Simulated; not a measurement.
# CdTlBi2, a composed functional: a self-consistent calculation at fixed positions

Program: an electronic-structure code (development build), plane waves with its own PAW datasets. The cell is a known structure type with other elements put in, at an estimated volume. It was generated, and needn't be a real material.

## Input

Lengths are in Å, energies in eV and positions fractional. Keys for the starting density, mixing and convergence are left out.

```yaml
crystal:
  lattice:
    - [1.968635, 3.409772, 0.0]
    - [-1.968635, 3.409772, 0.0]
    - [0.0, 0.0, 7.35605]
  atoms:
    - { symbol: Cd, position: [0.0, 0.0, 0.0] }
    - { symbol: Tl, position: [0.0, 0.0, 0.5] }
    - { symbol: Bi, position: [0.3333, 0.3334, 0.245] }
    - { symbol: Bi, position: [0.6667, 0.6666, 0.755] }
kpoints:
  mp_grid: { grid: [5, 5, 3], shift: [0.0, 0.0, 0.5] }
magnetization:
  spin_polarized: false
scf:
  occupations: { method: fermi_dirac, width: 0.0595 }
  lower_state_search: "off"
hamiltonian:
  pseudopotentials: { kind: paw }
  xc: { exchange: r2scan, correlation: pbesol }
basis:
  ecutwfc: 500
```

## Result

- Free energy: -44599.9155 eV per cell, -11149.9789 eV per atom (its zero depends on the PAW datasets)
- Energy extrapolated to zero smearing: -44599.9070 eV per cell
- Valence electrons: 63
- k-points at the start of the run: 24
- Spin: not polarised

Electrons near each atom are the smooth valence density's integral over a sphere (radii in Å: Cd 1.40, Tl 1.40, Bi 1.40). The spheres may overlap, only waves up to 11 Å⁻¹ are summed, and the values aren't ionic charges.

| Atom | Electrons |
|---|---|
| Cd 1 | 18.88 |
| Tl 2 | 11.47 |
| Bi 3 | 13.01 |
| Bi 4 | 13.01 |

Long-wave Fourier components of the smooth valence density, as its integral over the cell times exp(-iG·r), in electrons:

| h k l | d, Å | Re | Im |
|---|---|---|---|
| 0 0 1 | 7.356 | 7.84 | 0.00 |
| 0 0 2 | 3.678 | 4.35 | 0.00 |
| 0 1 0 | 3.410 | 13.4 | 0.00 |
| 1 0 0 | 3.410 | 13.4 | 0.00 |
| 1 1 0 | 3.410 | 13.4 | 0.00 |
| 0 1 1 | 3.094 | -7.82 | 0.00 |
| 0 1 -1 | 3.094 | 20.5 | 0.00 |
| 1 0 1 | 3.094 | -7.83 | 0.00 |
| 1 0 -1 | 3.094 | 20.5 | 0.00 |
| 1 1 1 | 3.094 | 20.5 | 0.00 |
| 1 1 -1 | 3.094 | -7.83 | 0.00 |
| 0 1 2 | 2.501 | 22.8 | 0.00 |
| 0 1 -2 | 2.501 | 24.2 | 0.00 |
| 1 0 2 | 2.501 | 22.8 | 0.00 |

This state isn't known to be the ground state.
